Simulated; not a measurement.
# Ag4In2La2, LDA: a self-consistent calculation at fixed positions

Program: an electronic-structure code (development build), plane waves with its own PAW datasets. The cell is disordered. It was generated, and needn't be a real material.

## Input

Lengths are in Å, energies in eV and positions fractional. Keys for the starting density, mixing and convergence are left out.

```yaml
crystal:
  lattice:
    - [5.916715, 0.750946, 0.028571]
    - [-0.516108, 5.770682, -0.740978]
    - [-1.039948, -0.442171, 5.821774]
  atoms:
    - { symbol: Ag, position: [0.395986, 0.041698, 0.135198] }
    - { symbol: Ag, position: [0.614866, 0.511149, 0.278841] }
    - { symbol: Ag, position: [0.157436, 0.223751, 0.765261] }
    - { symbol: Ag, position: [0.709117, 0.056158, 0.742344] }
    - { symbol: In, position: [0.837183, 0.581155, 0.750271] }
    - { symbol: In, position: [0.056001, 0.437167, 0.185914] }
    - { symbol: La, position: [0.918817, 0.959521, 0.279582] }
    - { symbol: La, position: [0.318103, 0.691765, 0.661575] }
kpoints:
  mp_grid: { grid: [3, 3, 3], shift: [0.0, 0.0, 0.0] }
magnetization:
  spin_polarized: false
scf:
  occupations: { method: methfessel_paxton, width: 0.0108 }
  lower_state_search: "off"
hamiltonian:
  pseudopotentials: { kind: paw }
  xc: lda
basis:
  ecutwfc: 420
```

## Result

- Free energy: -52898.8497 eV per cell, -6612.3562 eV per atom (its zero depends on the PAW datasets)
- Energy extrapolated to zero smearing: -52898.8496 eV per cell
- Valence electrons: 124
- k-points at the start of the run: 14
- Spin: not polarised

Electrons near each atom are the smooth valence density's integral over a sphere (radii in Å: Ag 1.40, In 1.40, La 1.40). The spheres may overlap, only waves up to 11 Å⁻¹ are summed, and the values aren't ionic charges.

| Atom | Electrons |
|---|---|
| Ag 1 | 18.03 |
| Ag 2 | 18.03 |
| Ag 3 | 18.16 |
| Ag 4 | 18.01 |
| In 5 | 11.59 |
| In 6 | 11.63 |
| La 7 | 8.24 |
| La 8 | 8.26 |

Long-wave Fourier components of the smooth valence density, as the integral over the cell of the density times exp(-iG·r), in electrons:

| h k l | d, Å | Re | Im |
|---|---|---|---|
| 1 0 0 | 5.868 | -1.39 | 5.32 |
| 0 1 0 | 5.743 | 3.24 | -15.0 |
| 0 0 1 | 5.740 | 7.47 | 4.18 |
| 1 0 -1 | 4.518 | 1.39 | -22.9 |
| 0 1 -1 | 4.481 | 2.00 | -21.8 |
| 1 1 0 | 4.112 | -20.3 | -13.0 |
| 1 -1 0 | 4.097 | 2.26 | 0.19 |
| 1 1 -1 | 3.829 | -8.24 | 3.87 |
| 1 0 1 | 3.786 | -3.87 | 5.41 |
| 0 1 1 | 3.739 | 15.1 | 4.56 |
| 1 -1 1 | 3.344 | -28.4 | -7.21 |
| 1 -1 -1 | 3.326 | 13.6 | -3.67 |
| 1 1 1 | 3.005 | -25.9 | -10.6 |
| 2 0 0 | 2.934 | -9.07 | -10.0 |

This state isn't known to be the ground state.
